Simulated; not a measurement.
# Ti2O4, PBEsol +U with spin-orbit coupling: a self-consistent calculation at fixed positions

Program: an electronic-structure code (development build), plane waves with its own PAW datasets. The cell matches entry 1530151 of the Crystallography Open Database, at 1.000 times its volume per atom.

## Input

Lengths are in Å, energies in eV and positions fractional. Keys for the starting density, mixing and convergence are left out.

```yaml
crystal:
  lattice:
    - [-1.89, 1.89, 4.755]
    - [1.89, -1.89, 4.755]
    - [1.89, 1.89, -4.755]
  atoms:
    - { symbol: Ti, position: [0.0, 0.0, 0.0], spin: 1, spin_axis: [0.34649, 0.34649, -0.87172] }
    - { symbol: Ti, position: [0.75, 0.25, 0.5], spin: 1, spin_axis: [0.34649, 0.34649, -0.87172] }
    - { symbol: O, position: [0.1775, 0.1775, 0.0] }
    - { symbol: O, position: [0.9275, 0.4275, 0.5] }
    - { symbol: O, position: [0.5725, 0.0725, 0.5] }
    - { symbol: O, position: [0.8225, 0.8225, 0.0] }
kpoints:
  mp_grid: { grid: [5, 5, 7], shift: [0.5, 0.5, 0.0] }
magnetization:
  noncollinear: true
  spin_orbit: true
scf:
  occupations: { method: fermi_dirac }
hamiltonian:
  pseudopotentials: { kind: paw_fr }
  xc: pbesol
  hubbard:
    projectors: all-electron-ortho-atomic
    sites: [{ species: Ti, l: d, u_eff: 5.22 }]
basis:
  ecutwfc: 420
```

## Result

- Free energy: -7186.6099 eV per cell, -1197.7683 eV per atom (its zero depends on the PAW datasets)
- Energy extrapolated to zero smearing: -7186.6099 eV per cell
- Valence electrons: 48
- k-points at the start of the run: 54
- Spin: spinor wavefunctions, with every site's spin moment under 0.01 μB

Electrons near each atom are the smooth valence density's integral over a sphere (radii in Å: Ti 1.40, O 0.95). The spheres may overlap, only waves up to 11 Å⁻¹ are summed, and the values aren't ionic charges.

| Atom | Electrons |
|---|---|
| Ti 1 | 12.98 |
| Ti 2 | 12.98 |
| O 3 | 5.94 |
| O 4 | 5.94 |
| O 5 | 5.94 |
| O 6 | 5.94 |

Eigenvalues of the Hubbard occupation matrices (spin and orbital together):

- Ti 1 3d: 0.10 0.10 0.19 0.19 0.19 0.19 0.25 0.25 0.35 0.35
- Ti 2 3d: 0.10 0.10 0.19 0.19 0.19 0.19 0.25 0.25 0.35 0.35

Long-wave Fourier components of the smooth valence density, as its integral over the cell times exp(-iG·r), in electrons:

| h k l | d, Å | Re | Im |
|---|---|---|---|
| 1 0 -1 | 3.513 | 12.3 | -12.3 |
| 0 1 0 | 3.513 | 12.3 | -12.3 |
| 0 1 -1 | 3.513 | 12.3 | 12.3 |
| 1 0 0 | 3.513 | 12.3 | 12.3 |
| 2 1 -2 | 2.429 | -1.69 | -1.69 |
| 1 2 -2 | 2.429 | -1.69 | 1.69 |
| 1 2 -1 | 2.429 | -1.69 | -1.69 |
| 2 1 -1 | 2.429 | -1.69 | 1.69 |
| 2 2 -2 | 2.377 | 7.67 | 0.00 |
| 2 0 -1 | 2.330 | 2.37 | 0.00 |
| 0 2 -1 | 2.330 | 2.37 | 0.00 |
| 1 1 0 | 2.330 | 2.37 | 0.00 |
| 1 1 -2 | 2.330 | 2.37 | 0.00 |
| 1 -1 1 | 1.890 | 20.5 | 0.00 |

This state isn't known to be the ground state.
